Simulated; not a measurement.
# P2YbFe2, LDA: a self-consistent calculation at fixed positions

Program: an electronic-structure code (development build), plane waves with its own PAW datasets. The cell is a known structure type with other elements put in, at an estimated volume. It was generated, and needn't be a real material.

## Input

Lengths are in Å, energies in eV and positions fractional. Keys for the starting density, mixing and convergence are left out.

```yaml
crystal:
  lattice:
    - [0.0, 3.85534571, 0.0]
    - [3.85534571, 0.0, 0.0]
    - [1.92767336, 1.92767336, -5.32225089]
  atoms:
    - { symbol: P, position: [0.375, 0.375, 0.25] }
    - { symbol: P, position: [0.625, 0.625, 0.75] }
    - { symbol: Yb, position: [0.0, 0.0, 0.0] }
    - { symbol: Fe, position: [0.75, 0.25, 0.5] }
    - { symbol: Fe, position: [0.25, 0.75, 0.5] }
kpoints:
  mp_grid: { grid: [5, 5, 4], shift: [0.5, 0.5, 0.0] }
magnetization:
  spin_polarized: false
scf:
  occupations: { method: cold, width: 0.0393 }
  lower_state_search: "off"
hamiltonian:
  pseudopotentials: { kind: paw }
  xc: lda
basis:
  ecutwfc: 420
```

## Result

- Free energy: -23856.5707 eV per cell, -4771.3141 eV per atom (its zero depends on the PAW datasets)
- Energy extrapolated to zero smearing: -23856.5697 eV per cell
- Valence electrons: 66
- k-points at the start of the run: 33
- Spin: not polarised

Electrons near each atom are the smooth valence density's integral over a sphere (radii in Å: P 1.39, Yb 1.40, Fe 1.40). The spheres may overlap, only waves up to 11 Å⁻¹ are summed, and the values aren't ionic charges.

| Atom | Electrons |
|---|---|
| P 1 | 4.80 |
| P 2 | 4.80 |
| Yb 3 | 22.06 |
| Fe 4 | 16.00 |
| Fe 5 | 16.00 |

Long-wave Fourier components of the smooth valence density, as its integral over the cell times exp(-iG·r), in electrons:

| h k l | d, Å | Re | Im |
|---|---|---|---|
| 0 0 1 | 5.322 | -7.78 | 0.00 |
| 0 1 0 | 3.625 | 14.7 | 0.00 |
| 0 1 1 | 3.625 | 14.7 | 0.00 |
| 1 0 0 | 3.625 | 14.7 | 0.00 |
| 1 0 1 | 3.625 | 14.7 | 0.00 |
| 1 1 1 | 2.726 | -3.38 | 0.00 |
| 1 -1 0 | 2.726 | -3.39 | 0.00 |
| 0 0 2 | 2.661 | 33.7 | 0.00 |
| 0 1 2 | 2.611 | 16.8 | 0.00 |
| 0 1 -1 | 2.611 | 16.8 | 0.00 |
| 1 0 2 | 2.611 | 16.8 | 0.00 |
| 1 0 -1 | 2.611 | 16.8 | 0.00 |
| 1 1 0 | 2.426 | 34.0 | 0.00 |
| 1 1 2 | 2.426 | 34.0 | 0.00 |

This state isn't known to be the ground state.
